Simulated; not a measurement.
# NiI2, a composed functional: a self-consistent calculation at fixed positions

Program: an electronic-structure code (development build), plane waves with its own PAW datasets. The cell is a known structure type with other elements put in, at an estimated volume. It was generated, and needn't be a real material.

## Input

Lengths are in Å, energies in eV and positions fractional. Keys for the starting density, mixing and convergence are left out.

```yaml
crystal:
  lattice:
    - [2.04285156, 3.53832022, 0.0]
    - [-2.04285156, 3.53832022, 0.0]
    - [0.0, 0.0, 6.60316522]
  atoms:
    - { symbol: Ni, position: [0.0, 0.0, 0.0] }
    - { symbol: I, position: [0.3333, 0.3334, 0.2492] }
    - { symbol: I, position: [0.6667, 0.6666, 0.7508] }
kpoints:
  mp_grid: { grid: [5, 5, 3], shift: [0.0, 0.0, 0.0] }
magnetization:
  spin_polarized: false
scf:
  occupations: { method: gaussian, width: 0.1971 }
  lower_state_search: "off"
hamiltonian:
  pseudopotentials: { kind: paw }
  xc: { exchange: rpw86, correlation: vwn5 }
basis:
  ecutwfc: 420
```

## Result

- Free energy: -21152.1288 eV per cell, -7050.7096 eV per atom (its zero depends on the PAW datasets)
- Energy extrapolated to zero smearing: -21152.0700 eV per cell
- Valence electrons: 52
- k-points at the start of the run: 24
- Spin: not polarised

Electrons near each atom are the smooth valence density's integral over a sphere (radii in Å: Ni 1.38, I 1.40). The spheres may overlap, only waves up to 11 Å⁻¹ are summed, and the values aren't ionic charges.

| Atom | Electrons |
|---|---|
| Ni 1 | 17.13 |
| I 2 | 15.03 |
| I 3 | 15.03 |

Long-wave Fourier components of the smooth valence density, as the integral over the cell of the density times exp(-iG·r), in electrons:

| h k l | d, Å | Re | Im |
|---|---|---|---|
| 0 0 1 | 6.603 | 16.9 | 0.00 |
| 0 1 0 | 3.538 | 3.07 | 0.00 |
| 1 0 0 | 3.538 | 3.08 | 0.00 |
| 1 1 0 | 3.538 | 3.08 | 0.00 |
| 0 0 2 | 3.302 | -7.65 | 0.00 |
| 0 1 1 | 3.119 | -4.33 | 0.00 |
| 0 1 -1 | 3.119 | 31.9 | 0.00 |
| 1 0 1 | 3.119 | -4.33 | 0.00 |
| 1 0 -1 | 3.119 | 31.9 | 0.00 |
| 1 1 1 | 3.119 | 31.9 | 0.00 |
| 1 1 -1 | 3.119 | -4.33 | 0.00 |
| 0 1 2 | 2.414 | 20.0 | 0.00 |
| 0 1 -2 | 2.414 | 20.4 | 0.00 |
| 1 0 2 | 2.414 | 20.0 | 0.00 |

This state isn't known to be the ground state. Spin polarisation was switched off, and a magnetic state may lie much lower.
